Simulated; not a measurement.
# AgCrSe2, a composed functional: a self-consistent calculation at fixed positions

Program: an electronic-structure code (development build), plane waves with its own PAW datasets. The cell is strained, with displaced atoms. It was generated, and needn't be a real material.

## Input

Lengths are in Å, energies in eV and positions fractional. Keys for the starting density, mixing and convergence are left out.

```yaml
crystal:
  lattice:
    - [1.841114, 3.188161, 0.000606]
    - [-1.841117, 3.188163, 0.00038]
    - [0.000436, -2.124347, 7.07436]
  atoms:
    - { symbol: Ag, position: [0.153621, 0.145331, 0.450375] }
    - { symbol: Cr, position: [0.967363, 0.036628, 0.002094], spin: 3.0 }
    - { symbol: Se, position: [0.285549, 0.287707, 0.807674] }
    - { symbol: Se, position: [0.753738, 0.721317, 0.202106] }
kpoints:
  mp_grid: { grid: [6, 6, 3], shift: [0, 0, 0] }
magnetization:
  spin_polarized: true
scf:
  occupations: { method: fermi_dirac }
hamiltonian:
  pseudopotentials: { kind: paw }
  xc: { preset: r2scan0, exx: 0.159 }
basis:
  ecutwfc: 500
```

## Result

- Free energy: -21942.9807 eV per cell, -5485.7452 eV per atom (its zero depends on the PAW datasets)
- Energy extrapolated to zero smearing: -21942.9806 eV per cell
- Valence electrons: 65
- k-points at the start of the run: 56
- Spin: collinear
- Total spin moment of the cell: about 3.0 μB

Electrons near each atom are the smooth valence density's integral over a sphere (radii in Å: Ag 1.40, Cr 1.40, Se 1.40). The spheres may overlap, only waves up to 11 Å⁻¹ are summed, and the values aren't ionic charges. The spin moments are the program's own, from other spheres that don't overlap.

| Atom | Electrons | Spin moment, μB |
|---|---|---|
| Ag 1 | 18.00 | -0.01 |
| Cr 2 | 13.24 | 2.92 |
| Se 3 | 15.21 | -0.12 |
| Se 4 | 15.25 | -0.07 |

Long-wave Fourier components of the smooth valence density, as its integral over the cell times exp(-iG·r), in electrons:

| h k l | d, Å | Re | Im |
|---|---|---|---|
| 0 0 1 | 7.075 | 5.78 | -5.79 |
| 0 0 2 | 3.537 | 2.73 | 9.09 |
| 1 0 0 | 3.153 | 14.6 | -8.53 |
| 0 1 0 | 3.153 | 12.7 | -12.4 |
| 1 1 -1 | 3.153 | 16.7 | 10.6 |
| 0 1 -1 | 3.054 | -17.1 | 9.96 |
| 1 0 -1 | 3.054 | -15.9 | 16.3 |
| 1 1 0 | 3.054 | -15.3 | -9.27 |
| 1 0 1 | 2.733 | 17.6 | 6.01 |
| 0 1 1 | 2.733 | 16.2 | 3.53 |
| 1 1 -2 | 2.732 | 18.4 | -8.75 |
| 1 1 1 | 2.550 | -3.17 | 12.9 |
| 0 1 -2 | 2.549 | -0.04 | -13.1 |
| 1 0 -2 | 2.549 | -2.49 | -8.53 |

This state isn't known to be the ground state.
